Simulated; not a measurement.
# Na2Be2H6, r2SCAN: a self-consistent calculation at fixed positions

Program: an electronic-structure code (development build), plane waves with its own PAW datasets. The cell is a slab in vacuum. It was generated, and needn't be a real material.

## Input

Lengths are in Å, energies in eV and positions fractional. Keys for the starting density, mixing and convergence are left out.

```yaml
crystal:
  lattice:
    - [3.221725, 0.0, 0.0]
    - [0.035207, 3.230898, 0.0]
    - [0.0, 0.0, 22.08258054]
  atoms:
    - { symbol: Na, position: [0.551527, 0.514684, 0.46808343] }
    - { symbol: Na, position: [0.539074, 0.503916, 0.61460293] }
    - { symbol: Be, position: [0.939915, 0.077966, 0.38966721] }
    - { symbol: Be, position: [0.05209, 0.987777, 0.53920639] }
    - { symbol: H, position: [0.992838, 0.465311, 0.40114702] }
    - { symbol: H, position: [0.989741, 0.498684, 0.53453036] }
    - { symbol: H, position: [0.044001, 0.001183, 0.45288072] }
    - { symbol: H, position: [0.990798, 0.97213, 0.61508122] }
    - { symbol: H, position: [0.534948, 0.015314, 0.38491878] }
    - { symbol: H, position: [0.564018, 0.009799, 0.52965525] }
kpoints:
  mp_grid: { grid: [6, 6, 1], shift: [0.0, 0.0, 0.0] }
magnetization:
  spin_polarized: false
scf:
  occupations: { method: fermi_dirac }
  lower_state_search: "off"
hamiltonian:
  pseudopotentials: { kind: paw }
  xc: r2scan
efield:
  axis: 3
  dipole_correction: true
  amplitude: 0.264
basis:
  ecutwfc: 500
```

## Result

- Free energy: -3258.9776 eV per cell, -325.8978 eV per atom (its zero depends on the PAW datasets)
- Energy extrapolated to zero smearing: -3258.9754 eV per cell
- Valence electrons: 28
- k-points at the start of the run: 20
- Spin: not polarised

Electrons near each atom are the smooth valence density's integral over a sphere (radii in Å: Na 1.40, Be 1.31, H 0.66). The spheres may overlap, only waves up to 11 Å⁻¹ are summed, and the values aren't ionic charges.

| Atom | Electrons |
|---|---|
| Na 1 | 8.57 |
| Na 2 | 8.35 |
| Be 3 | 2.43 |
| Be 4 | 2.11 |
| H 5 | 0.78 |
| H 6 | 0.73 |
| H 7 | 0.72 |
| H 8 | 0.68 |
| H 9 | 0.75 |
| H 10 | 0.73 |

Long-wave Fourier components of the smooth valence density, as its integral over the cell times exp(-iG·r), in electrons:

| h k l | d, Å | Re | Im |
|---|---|---|---|
| 0 0 1 | 22.083 | -24.1 | 2.79 |
| 0 0 2 | 11.041 | 14.3 | -3.53 |
| 0 0 3 | 7.361 | -3.52 | 1.30 |
| 0 0 4 | 5.521 | -3.68 | 3.13 |
| 0 0 5 | 4.417 | 5.03 | -7.82 |
| 0 0 6 | 3.680 | -1.60 | 10.6 |
| 0 1 0 | 3.231 | -11.0 | 0.35 |
| 1 0 0 | 3.221 | -10.3 | 4.37 |
| 0 1 1 | 3.197 | 9.06 | -3.37 |
| 0 1 -1 | 3.197 | 9.98 | 2.60 |
| 1 0 1 | 3.188 | 8.44 | -6.52 |
| 1 0 -1 | 3.188 | 9.31 | -1.02 |
| 0 0 7 | 3.155 | -3.37 | -10.4 |
| 0 1 2 | 3.101 | -5.25 | 4.33 |

This state isn't known to be the ground state.
